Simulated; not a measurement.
# AgMg2La, r2SCAN: a self-consistent calculation at fixed positions

Program: an electronic-structure code (development build), plane waves with its own PAW datasets. The cell is a known structure type with other elements put in, at an estimated volume, with no exact symmetry. It was generated, and needn't be a real material.

## Input

Lengths are in Å, energies in eV and positions fractional. Keys for the starting density, mixing and convergence are left out.

```yaml
crystal:
  lattice:
    - [0.10488715, 3.62138187, 3.60640886]
    - [3.60823701, 0.13922664, 3.57206937]
    - [3.68913295, 3.66793733, 0.0583307]
  atoms:
    - { symbol: Ag, position: [0.010105, 0.984602, 0.997696] }
    - { symbol: Mg, position: [0.252205, 0.267034, 0.23668] }
    - { symbol: Mg, position: [0.75732, 0.753407, 0.743889] }
    - { symbol: La, position: [0.48677, 0.508076, 0.495278] }
kpoints:
  mp_grid: { grid: [5, 5, 4], shift: [0.0, 0.5, 0.0] }
magnetization:
  spin_polarized: false
scf:
  occupations: { method: fermi_dirac }
  lower_state_search: "off"
hamiltonian:
  pseudopotentials: { kind: paw }
  xc: r2scan
basis:
  ecutwfc: 500
```

## Result

- Free energy: -17721.7346 eV per cell, -4430.4336 eV per atom (its zero depends on the PAW datasets)
- Energy extrapolated to zero smearing: -17721.7109 eV per cell
- Valence electrons: 50
- k-points at the start of the run: 51
- Spin: not polarised

Electrons near each atom are the smooth valence density's integral over a sphere (radii in Å: Ag 1.40, Mg 1.40, La 1.40). The spheres may overlap, only waves up to 11 Å⁻¹ are summed, and the values aren't ionic charges.

| Atom | Electrons |
|---|---|
| Ag 1 | 18.05 |
| Mg 2 | 8.99 |
| Mg 3 | 8.99 |
| La 4 | 8.32 |

Long-wave Fourier components of the smooth valence density, as its integral over the cell times exp(-iG·r), in electrons:

| h k l | d, Å | Re | Im |
|---|---|---|---|
| 1 1 1 | 4.246 | 9.14 | 0.34 |
| 0 0 1 | 4.154 | 9.46 | 0.06 |
| 1 0 0 | 4.085 | 9.36 | -1.48 |
| 0 1 0 | 4.032 | 8.37 | 1.81 |
| 0 1 1 | 3.593 | 3.98 | 1.52 |
| 1 0 1 | 3.571 | 3.99 | -0.60 |
| 1 1 0 | 3.559 | 4.05 | 2.07 |
| 1 1 2 | 2.601 | 27.3 | 1.33 |
| 2 1 1 | 2.554 | 26.9 | -0.59 |
| 1 2 1 | 2.536 | 26.6 | 0.34 |
| 1 0 -1 | 2.521 | 26.5 | -1.88 |
| 0 1 -1 | 2.489 | 26.1 | -0.94 |
| 1 -1 0 | 2.470 | 25.9 | -0.91 |
| 1 2 2 | 2.204 | 6.95 | 1.42 |

This state isn't known to be the ground state.
